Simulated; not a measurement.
# Ru2NBe2, PBE: a self-consistent calculation at fixed positions

Program: an electronic-structure code (development build), plane waves with its own PAW datasets. The cell is a known structure type with other elements put in, at an estimated volume. It was generated, and needn't be a real material.

## Input

Lengths are in Å, energies in eV and positions fractional. Keys for the starting density, mixing and convergence are left out.

```yaml
crystal:
  lattice:
    - [0.0, 3.48700115, 0.0]
    - [3.48700115, 0.0, 0.0]
    - [1.74350057, 1.74350057, -4.01884525]
  atoms:
    - { symbol: Ru, position: [0.75, 0.25, 0.5] }
    - { symbol: Ru, position: [0.25, 0.75, 0.5] }
    - { symbol: "N", position: [0.0, 0.0, 0.0] }
    - { symbol: Be, position: [0.375, 0.375, 0.25] }
    - { symbol: Be, position: [0.625, 0.625, 0.75] }
kpoints:
  mp_grid: { grid: [6, 6, 5], shift: [0.5, 0.5, 0.0] }
magnetization:
  spin_polarized: false
scf:
  occupations: { method: fermi_dirac }
hamiltonian:
  pseudopotentials: { kind: paw }
  xc: pbe
basis:
  ecutwfc: 420
```

## Result

- Free energy: -12317.0497 eV per cell, -2463.4099 eV per atom (its zero depends on the PAW datasets)
- Energy extrapolated to zero smearing: -12316.9822 eV per cell
- Valence electrons: 41
- k-points at the start of the run: 54
- Spin: not polarised

Electrons near each atom are the smooth valence density's integral over a sphere (radii in Å: Ru 1.40, N 1.02, Be 1.31). The spheres may overlap, only waves up to 11 Å⁻¹ are summed, and the values aren't ionic charges.

| Atom | Electrons |
|---|---|
| Ru 1 | 16.06 |
| Ru 2 | 16.06 |
| N 3 | 4.35 |
| Be 4 | 3.83 |
| Be 5 | 3.83 |

Long-wave Fourier components of the smooth valence density, as its integral over the cell times exp(-iG·r), in electrons:

| h k l | d, Å | Re | Im |
|---|---|---|---|
| 0 0 1 | 4.019 | -20.0 | 0.00 |
| 0 1 0 | 3.199 | 2.45 | 0.00 |
| 0 1 1 | 3.199 | 2.45 | 0.00 |
| 1 0 0 | 3.199 | 2.45 | 0.00 |
| 1 0 1 | 3.199 | 2.45 | 0.00 |
| 1 1 1 | 2.466 | -12.4 | 0.00 |
| 1 -1 0 | 2.466 | -12.4 | 0.00 |
| 0 1 2 | 2.124 | 2.69 | 0.00 |
| 1 0 2 | 2.124 | 2.69 | 0.00 |
| 0 1 -1 | 2.124 | 2.69 | 0.00 |
| 1 0 -1 | 2.124 | 2.69 | 0.00 |
| 1 1 0 | 2.102 | 14.5 | 0.00 |
| 1 1 2 | 2.102 | 14.5 | 0.00 |
| 1 -1 1 | 2.102 | 14.5 | 0.00 |

This state isn't known to be the ground state.
